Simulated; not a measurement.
# Cd2H2O8, a composed functional: a self-consistent calculation at fixed positions

Program: an electronic-structure code (development build), plane waves with its own PAW datasets. The cell is a known structure type with other elements put in, then strained and with its atoms displaced. It was generated, and needn't be a real material.

## Input

Lengths are in Å, energies in eV and positions fractional. Keys for the starting density, mixing and convergence are left out.

```yaml
crystal:
  lattice:
    - [0.019664, 4.94377, 0.0247]
    - [4.916239, 0.019664, -0.013132]
    - [2.482167, 2.45498, -5.305985]
  atoms:
    - { symbol: Cd, position: [0.352585, 0.173392, 0.756189] }
    - { symbol: Cd, position: [0.617413, 0.832639, 0.282276] }
    - { symbol: H, position: [0.90637, 0.613632, 0.767582] }
    - { symbol: H, position: [0.167579, 0.370986, 0.209233] }
    - { symbol: O, position: [0.914881, 0.263696, 0.942869] }
    - { symbol: O, position: [0.756523, 0.147151, 0.399405] }
    - { symbol: O, position: [0.594713, 0.797446, 0.949265] }
    - { symbol: O, position: [0.279222, 0.465762, 0.440758] }
    - { symbol: O, position: [0.044751, 0.743976, 0.111663] }
    - { symbol: O, position: [0.224653, 0.876939, 0.588787] }
    - { symbol: O, position: [0.377863, 0.178497, 0.069469] }
    - { symbol: O, position: [0.673735, 0.556969, 0.580041] }
kpoints:
  mp_grid: { grid: [4, 4, 4], shift: [0.5, 0.0, 0.5] }
magnetization:
  spin_polarized: false
scf:
  occupations: { method: fermi_dirac }
  lower_state_search: "off"
hamiltonian:
  pseudopotentials: { kind: paw }
  xc: { exchange: { b88: 0.7, slater: 0.3 }, correlation: pbe }
basis:
  ecutwfc: 420
```

## Result

- Free energy: -20917.7497 eV per cell, -1743.1458 eV per atom (its zero depends on the PAW datasets)
- Energy extrapolated to zero smearing: -20917.4299 eV per cell
- Valence electrons: 90
- k-points at the start of the run: 32
- Spin: not polarised

Electrons near each atom are the smooth valence density's integral over a sphere (radii in Å: Cd 1.40, H 0.66, O 0.95). The spheres may overlap, only waves up to 11 Å⁻¹ are summed, and the values aren't ionic charges.

| Atom | Electrons |
|---|---|
| Cd 1 | 19.01 |
| Cd 2 | 19.17 |
| H 3 | 0.35 |
| H 4 | 0.34 |
| O 5 | 5.30 |
| O 6 | 5.24 |
| O 7 | 5.24 |
| O 8 | 5.33 |
| O 9 | 5.28 |
| O 10 | 5.28 |
| O 11 | 5.33 |
| O 12 | 5.39 |

Long-wave Fourier components of the smooth valence density, as its integral over the cell times exp(-iG·r), in electrons:

| h k l | d, Å | Re | Im |
|---|---|---|---|
| 0 0 1 | 5.311 | -2.04 | -1.50 |
| 1 0 0 | 4.499 | -21.8 | -2.21 |
| 0 1 1 | 4.471 | 28.0 | -5.50 |
| 1 0 1 | 4.465 | 24.9 | -0.72 |
| 0 1 0 | 4.452 | 14.6 | 0.15 |
| 1 1 1 | 3.500 | -3.01 | -0.91 |
| 1 -1 0 | 3.472 | 7.07 | 0.73 |
| 1 1 0 | 2.927 | -23.4 | -2.75 |
| 1 -1 -1 | 2.921 | -25.4 | -6.97 |
| 1 1 2 | 2.918 | 23.9 | -6.22 |
| 1 0 -1 | 2.893 | -12.4 | -1.02 |
| 1 -1 1 | 2.892 | 23.5 | 0.97 |
| 0 1 2 | 2.881 | -7.05 | 2.47 |
| 0 1 -1 | 2.866 | -14.8 | -2.28 |

This state isn't known to be the ground state.
